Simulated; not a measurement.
# La4Se4Cu4S4, PBE: a self-consistent calculation at fixed positions

Program: an electronic-structure code (development build), plane waves with its own PAW datasets. The cell is a known structure type with other elements put in, then strained and with its atoms displaced. It was generated, and needn't be a real material.

## Input

Lengths are in Å, energies in eV and positions fractional. Keys for the starting density, mixing and convergence are left out.

```yaml
crystal:
  lattice:
    - [6.299015, 0.13798, -0.080544]
    - [0.165037, 7.399281, 0.135506]
    - [-0.728954, 0.115774, 7.196484]
  atoms:
    - { symbol: La, position: [0.365987, 0.029831, 0.226558] }
    - { symbol: La, position: [0.63919, 0.523973, 0.271263] }
    - { symbol: La, position: [0.659363, 0.965187, 0.775581] }
    - { symbol: La, position: [0.361846, 0.476644, 0.729364] }
    - { symbol: Se, position: [0.124643, 0.398637, 0.284766] }
    - { symbol: Se, position: [0.88442, 0.905909, 0.235042] }
    - { symbol: Se, position: [0.869666, 0.609699, 0.71731] }
    - { symbol: Se, position: [0.1205, 0.107006, 0.786046] }
    - { symbol: Cu, position: [0.070404, 0.656941, 0.038977] }
    - { symbol: Cu, position: [0.933847, 0.159406, 0.452081] }
    - { symbol: Cu, position: [0.925112, 0.348641, 0.954228] }
    - { symbol: Cu, position: [0.071353, 0.844509, 0.546832] }
    - { symbol: S, position: [0.599098, 0.263765, 0.998302] }
    - { symbol: S, position: [0.409627, 0.783176, 0.50309] }
    - { symbol: S, position: [0.399743, 0.728769, 0.983051] }
    - { symbol: S, position: [0.587085, 0.231556, 0.501846] }
kpoints:
  mp_grid: { grid: [3, 3, 3], shift: [0.0, 0.0, 0.0] }
magnetization:
  spin_polarized: false
scf:
  occupations: { method: fermi_dirac }
  lower_state_search: "off"
hamiltonian:
  pseudopotentials: { kind: paw }
  xc: pbe
basis:
  ecutwfc: 420
```

## Result

- Free energy: -77007.2726 eV per cell, -4812.9545 eV per atom (its zero depends on the PAW datasets)
- Energy extrapolated to zero smearing: -77007.2679 eV per cell
- Valence electrons: 208
- k-points at the start of the run: 14
- Spin: not polarised

Electrons near each atom are the smooth valence density's integral over a sphere (radii in Å: La 1.40, Se 1.40, Cu 1.40, S 1.32). The spheres may overlap, only waves up to 11 Å⁻¹ are summed, and the values aren't ionic charges.

| Atom | Electrons |
|---|---|
| La 1 | 8.25 |
| La 2 | 8.21 |
| La 3 | 8.25 |
| La 4 | 8.26 |
| Se 5 | 15.09 |
| Se 6 | 15.09 |
| Se 7 | 15.12 |
| Se 8 | 15.08 |
| Cu 9 | 18.60 |
| Cu 10 | 18.63 |
| Cu 11 | 18.64 |
| Cu 12 | 18.69 |
| S 13 | 5.57 |
| S 14 | 5.58 |
| S 15 | 5.57 |
| S 16 | 5.55 |

Long-wave Fourier components of the smooth valence density, as its integral over the cell times exp(-iG·r), in electrons:

| h k l | d, Å | Re | Im |
|---|---|---|---|
| 0 1 0 | 7.390 | 0.32 | -0.06 |
| 0 0 1 | 7.183 | -0.84 | 1.14 |
| 1 0 0 | 6.253 | 68.0 | 0.67 |
| 0 1 1 | 5.249 | -29.9 | -1.59 |
| 0 1 -1 | 5.058 | -24.2 | 0.60 |
| 1 0 -1 | 5.010 | 0.24 | -0.06 |
| 1 1 0 | 4.891 | 8.41 | -0.18 |
| 1 -1 0 | 4.665 | -6.02 | -0.07 |
| 1 0 1 | 4.469 | -1.48 | -0.26 |
| 1 1 -1 | 4.171 | -38.6 | 0.24 |
| 1 -1 -1 | 4.123 | -41.8 | -1.51 |
| 1 1 1 | 3.925 | -10.5 | -1.04 |
| 1 -1 1 | 3.731 | -12.6 | 0.21 |
| 0 2 0 | 3.695 | -3.96 | 0.36 |

This state isn't known to be the ground state.
